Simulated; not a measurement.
# IrCs2F6, a composed functional: a self-consistent calculation at fixed positions

Program: an electronic-structure code (development build), plane waves with its own PAW datasets. The cell is strained, with displaced atoms. It was generated, and needn't be a real material.

## Input

Lengths are in Å, energies in eV and positions fractional. Keys for the starting density, mixing and convergence are left out.

```yaml
crystal:
  lattice:
    - [6.222077, 0.001134, 0.000491]
    - [-3.110056, 5.387011, 6.5e-05]
    - [0.000394, 0.000288, 4.991823]
  atoms:
    - { symbol: Ir, position: [0.951457, 0.01762, 0.477469] }
    - { symbol: Cs, position: [0.671355, 0.316323, 0.196726] }
    - { symbol: Cs, position: [0.34504, 0.677884, 0.815123] }
    - { symbol: F, position: [0.148099, 0.31065, 0.328298] }
    - { symbol: F, position: [0.697966, 0.826794, 0.300906] }
    - { symbol: F, position: [0.159918, 0.842051, 0.28108] }
    - { symbol: F, position: [0.312865, 0.147653, 0.693755] }
    - { symbol: F, position: [0.862656, 0.704, 0.715246] }
    - { symbol: F, position: [0.855533, 0.155529, 0.715931] }
kpoints:
  mp_grid: { grid: [4, 4, 4], shift: [0.0, 0.0, 0.5] }
magnetization:
  spin_polarized: false
scf:
  occupations: { method: fermi_dirac, width: 0.0699 }
  lower_state_search: "off"
hamiltonian:
  pseudopotentials: { kind: paw }
  xc: { exchange: r2scan, correlation: pbesol }
basis:
  ecutwfc: 500
```

## Result

- Free energy: -28221.9008 eV per cell, -3135.7668 eV per atom (its zero depends on the PAW datasets)
- Energy extrapolated to zero smearing: -28221.8348 eV per cell
- Valence electrons: 77
- k-points at the start of the run: 32
- Spin: not polarised

Electrons near each atom are the smooth valence density's integral over a sphere (radii in Å: Ir 1.40, Cs 1.40, F 0.96). The spheres may overlap, only waves up to 11 Å⁻¹ are summed, and the values aren't ionic charges.

| Atom | Electrons |
|---|---|
| Ir 1 | 17.42 |
| Cs 2 | 6.70 |
| Cs 3 | 6.70 |
| F 4 | 6.87 |
| F 5 | 6.96 |
| F 6 | 6.69 |
| F 7 | 6.69 |
| F 8 | 6.71 |
| F 9 | 6.90 |

Long-wave Fourier components of the smooth valence density, as its integral over the cell times exp(-iG·r), in electrons:

| h k l | d, Å | Re | Im |
|---|---|---|---|
| 1 0 0 | 5.389 | 18.0 | 3.77 |
| 0 1 0 | 5.388 | 18.6 | -0.71 |
| 1 -1 0 | 5.387 | 15.9 | 5.11 |
| 0 0 1 | 4.992 | -20.4 | -1.39 |
| 1 0 1 | 3.663 | -15.5 | -3.32 |
| 0 1 1 | 3.662 | -12.9 | 2.33 |
| 1 0 -1 | 3.662 | -14.2 | -0.97 |
| 1 -1 1 | 3.662 | -13.8 | -5.94 |
| 1 -1 -1 | 3.662 | -17.2 | -4.42 |
| 0 1 -1 | 3.662 | -16.0 | 3.59 |
| 1 1 0 | 3.111 | 5.99 | 1.63 |
| 2 -1 0 | 3.111 | 3.44 | 8.29 |
| 1 -2 0 | 3.110 | 4.05 | 2.39 |
| 2 0 0 | 2.695 | -8.44 | 6.36 |

This state isn't known to be the ground state.
